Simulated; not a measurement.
# Be16O16, LDA +U: a self-consistent calculation at fixed positions

Program: an electronic-structure code (development build), plane waves with its own PAW datasets. The cell is a crystal's, with a point defect. It was generated, and needn't be a real material.

## Input

Lengths are in Å, energies in eV and positions fractional. Keys for the starting density, mixing and convergence are left out.

```yaml
crystal:
  lattice:
    - [5.45017056, 0.0, 0.0]
    - [-2.72508528, 4.71998616, 0.0]
    - [0.0, 0.0, 8.80202545]
  atoms:
    - { symbol: Be, position: [0.166666667, 0.833333333, 0.0] }
    - { symbol: Be, position: [0.166666667, 0.833333333, 0.5] }
    - { symbol: Be, position: [0.192978109, 0.346489055, 0.004775527] }
    - { symbol: Be, position: [0.166666667, 0.333333333, 0.5] }
    - { symbol: Be, position: [0.653510945, 0.807021891, 0.004775527] }
    - { symbol: Be, position: [0.666666667, 0.833333333, 0.5] }
    - { symbol: Be, position: [0.653510945, 0.346489055, 0.004775527] }
    - { symbol: Be, position: [0.666666667, 0.333333333, 0.5] }
    - { symbol: Be, position: [0.333333333, 0.666666667, 0.25] }
    - { symbol: Be, position: [0.333333333, 0.666666667, 0.75] }
    - { symbol: Be, position: [0.333333333, 0.166666667, 0.25] }
    - { symbol: Be, position: [0.333333333, 0.166666667, 0.75] }
    - { symbol: Be, position: [0.833333333, 0.666666667, 0.25] }
    - { symbol: Be, position: [0.833333333, 0.666666667, 0.75] }
    - { symbol: Be, position: [0.833333333, 0.166666667, 0.25] }
    - { symbol: Be, position: [0.833333333, 0.166666667, 0.735104513] }
    - { symbol: O, position: [0.166666667, 0.833333333, 0.1895] }
    - { symbol: O, position: [0.166666667, 0.833333333, 0.6895] }
    - { symbol: O, position: [0.166666667, 0.333333333, 0.1895] }
    - { symbol: O, position: [0.166666667, 0.333333333, 0.6895] }
    - { symbol: O, position: [0.666666667, 0.833333333, 0.1895] }
    - { symbol: O, position: [0.666666667, 0.833333333, 0.6895] }
    - { symbol: O, position: [0.666666667, 0.333333333, 0.1895] }
    - { symbol: O, position: [0.666666667, 0.333333333, 0.6895] }
    - { symbol: O, position: [0.333333333, 0.666666667, 0.4395] }
    - { symbol: O, position: [0.333333333, 0.666666667, 0.9395] }
    - { symbol: O, position: [0.333333333, 0.166666667, 0.4395] }
    - { symbol: O, position: [0.333333333, 0.166666667, 0.9395] }
    - { symbol: O, position: [0.833333333, 0.666666667, 0.4395] }
    - { symbol: O, position: [0.833333333, 0.666666667, 0.9395] }
    - { symbol: O, position: [0.833333333, 0.166666667, 0.4395] }
    - { symbol: O, position: [0.833333333, 0.166666667, 0.9395], spin: 1.0 }
kpoints:
  mp_grid: { grid: [4, 4, 2], shift: [0.0, 0.0, 0.5] }
magnetization:
  spin_polarized: true
scf:
  occupations: { method: fermi_dirac }
hamiltonian:
  pseudopotentials: { kind: paw }
  xc: lda
  hubbard:
    projectors: all-electron-ortho-atomic
    sites: [{ species: O, l: p, u_eff: 7.8 }]
basis:
  ecutwfc: 420
total_charge: 1
```

## Result

- Free energy: -10326.2428 eV per cell, -322.6951 eV per atom (its zero depends on the PAW datasets)
- Energy extrapolated to zero smearing: -10326.2428 eV per cell
- Valence electrons: 127
- k-points at the start of the run: 5
- Spin: collinear
- Total spin moment of the cell: about 1.0 μB

Electrons near each atom are the smooth valence density's integral over a sphere (radii in Å: Be 1.31, O 0.95). The spheres may overlap, only waves up to 11 Å⁻¹ are summed, and the values aren't ionic charges. The spin moments are the program's own, from other spheres that don't overlap.

| Atom | Electrons | Spin moment, μB |
|---|---|---|
| Be 1 | 4.16 | 0.00 |
| Be 2 | 4.17 | 0.00 |
| Be 3 | 4.23 | 0.00 |
| Be 4 | 4.17 | 0.00 |
| Be 5 | 4.23 | 0.00 |
| Be 6 | 4.17 | 0.00 |
| Be 7 | 4.23 | 0.00 |
| Be 8 | 4.17 | 0.00 |
| Be 9 | 4.17 | 0.00 |
| Be 10 | 4.17 | 0.00 |
| Be 11 | 4.17 | 0.00 |
| Be 12 | 4.17 | 0.00 |
| Be 13 | 4.17 | 0.00 |
| Be 14 | 4.17 | 0.00 |
| Be 15 | 4.16 | 0.00 |
| Be 16 | 4.11 | 0.01 |
| O 17 | 5.95 | 0.00 |
| O 18 | 5.95 | 0.00 |
| O 19 | 5.96 | 0.01 |
| O 20 | 5.96 | 0.02 |
| O 21 | 5.96 | 0.01 |
| O 22 | 5.96 | 0.02 |
| O 23 | 5.96 | 0.01 |
| O 24 | 5.96 | 0.02 |
| O 25 | 5.95 | 0.00 |
| O 26 | 5.97 | 0.00 |
| O 27 | 5.95 | 0.00 |
| O 28 | 5.97 | 0.00 |
| O 29 | 5.95 | 0.00 |
| O 30 | 5.97 | 0.00 |
| O 31 | 5.95 | 0.00 |
| O 32 | 5.55 | 0.69 |

Long-wave Fourier components of the smooth valence density, as its integral over the cell times exp(-iG·r), in electrons:

| h k l | d, Å | Re | Im |
|---|---|---|---|
| 0 0 1 | 8.802 | -0.41 | -0.25 |
| 0 1 0 | 4.720 | -0.42 | 0.48 |
| 1 0 0 | 4.720 | -0.42 | -0.48 |
| 1 -1 0 | 4.720 | 0.42 | -0.48 |
| 0 0 2 | 4.401 | -0.12 | -0.49 |
| 0 1 1 | 4.160 | -0.55 | 0.41 |
| 0 1 -1 | 4.160 | -0.31 | 0.50 |
| 1 0 1 | 4.160 | -0.31 | -0.50 |
| 1 0 -1 | 4.160 | -0.55 | -0.41 |
| 1 -1 1 | 4.160 | 0.55 | -0.41 |
| 1 -1 -1 | 4.160 | 0.31 | -0.50 |
| 0 1 2 | 3.219 | -0.51 | 0.06 |
| 0 1 -2 | 3.219 | -0.01 | 0.36 |
| 1 0 2 | 3.219 | -0.01 | -0.36 |

This state isn't known to be the ground state.
